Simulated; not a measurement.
# K2Ni4In17, a composed functional: a self-consistent calculation at fixed positions

Program: an electronic-structure code (development build), plane waves with its own PAW datasets. The cell is a crystal's, with a point defect. It was generated, and needn't be a real material.

## Input

Lengths are in Å, energies in eV and positions fractional. Keys for the starting density, mixing and convergence are left out.

```yaml
crystal:
  lattice:
    - [4.466168, 7.666998, 0.0472]
    - [-4.470676, 7.695874, 4.341764]
    - [0.00493, 0.0497, 8.599355]
  atoms:
    - { symbol: K, position: [0.992919, 0.009996, 0.988546] }
    - { symbol: K, position: [0.997642, 0.001692, 0.482263] }
    - { symbol: Ni, position: [0.341675, 0.324401, 0.333322] }
    - { symbol: Ni, position: [0.332971, 0.338391, 0.808621] }
    - { symbol: Ni, position: [0.634417, 0.68925, 0.152155] }
    - { symbol: Ni, position: [0.664268, 0.663672, 0.671881] }
    - { symbol: In, position: [0.221483, 0.199698, 0.123514] }
    - { symbol: In, position: [0.198085, 0.218874, 0.633882] }
    - { symbol: In, position: [0.784201, 0.423905, 0.036598] }
    - { symbol: In, position: [0.772292, 0.412573, 0.539361] }
    - { symbol: In, position: [0.56771, 0.228736, 0.12738] }
    - { symbol: In, position: [0.583573, 0.217837, 0.658595] }
    - { symbol: In, position: [0.784746, 0.775212, 0.873891] }
    - { symbol: In, position: [0.213641, 0.578066, 0.473845] }
    - { symbol: In, position: [0.211116, 0.587847, 0.956569] }
    - { symbol: In, position: [0.425202, 0.790995, 0.372598] }
    - { symbol: In, position: [0.43577, 0.781458, 0.859345] }
    - { symbol: In, position: [0.988869, 0.515246, 0.238726] }
    - { symbol: In, position: [0.991413, 0.493649, 0.743141] }
    - { symbol: In, position: [0.511182, 0.51653, 0.242243] }
    - { symbol: In, position: [0.479044, 0.525728, 0.737148] }
    - { symbol: In, position: [0.511524, 0.010875, 0.973537] }
    - { symbol: In, position: [0.505588, 0.00455, 0.510316] }
kpoints:
  mp_grid: { grid: [3, 3, 3], shift: [0.0, 0.5, 0.0] }
magnetization:
  spin_polarized: false
scf:
  occupations: { method: fermi_dirac }
  lower_state_search: "off"
hamiltonian:
  pseudopotentials: { kind: paw }
  xc: { exchange: r2scan, correlation: pbe }
basis:
  ecutwfc: 500
```

## Result

- Free energy: -121860.5850 eV per cell, -5298.2863 eV per atom (its zero depends on the PAW datasets)
- Energy extrapolated to zero smearing: -121860.4731 eV per cell
- Valence electrons: 311
- k-points at the start of the run: 14
- Spin: not polarised

Electrons near each atom are the smooth valence density's integral over a sphere (radii in Å: K 1.40, Ni 1.38, In 1.40). The spheres may overlap, only waves up to 11 Å⁻¹ are summed, and the values aren't ionic charges.

| Atom | Electrons |
|---|---|
| K 1 | 7.81 |
| K 2 | 7.80 |
| Ni 3 | 17.54 |
| Ni 4 | 17.75 |
| Ni 5 | 17.82 |
| Ni 6 | 17.68 |
| In 7 | 11.36 |
| In 8 | 11.39 |
| In 9 | 11.43 |
| In 10 | 11.40 |
| In 11 | 11.40 |
| In 12 | 11.48 |
| In 13 | 11.45 |
| In 14 | 11.44 |
| In 15 | 11.38 |
| In 16 | 11.41 |
| In 17 | 11.50 |
| In 18 | 11.40 |
| In 19 | 11.48 |
| In 20 | 11.60 |
| In 21 | 11.61 |
| In 22 | 11.57 |
| In 23 | 11.49 |

Long-wave Fourier components of the smooth valence density, as its integral over the cell times exp(-iG·r), in electrons:

| h k l | d, Å | Re | Im |
|---|---|---|---|
| 0 1 0 | 7.726 | -63.4 | -8.42 |
| 1 0 0 | 7.720 | -69.9 | -9.40 |
| 1 1 0 | 7.669 | -45.4 | -8.74 |
| 0 1 1 | 7.529 | -3.17 | 8.27 |
| 0 0 1 | 7.498 | 8.81 | 17.0 |
| 1 1 1 | 6.208 | -13.6 | -8.47 |
| 1 0 -1 | 6.142 | 7.31 | 10.5 |
| 1 0 1 | 4.844 | -6.37 | 10.7 |
| 1 2 1 | 4.835 | 1.17 | -8.96 |
| 1 -1 -1 | 4.829 | 11.2 | -5.53 |
| 1 1 -1 | 4.787 | -2.94 | 9.85 |
| 1 -1 0 | 4.470 | 34.4 | 4.72 |
| 1 2 0 | 4.440 | 48.5 | 8.46 |
| 2 1 0 | 4.436 | 50.2 | 10.3 |

This state isn't known to be the ground state.
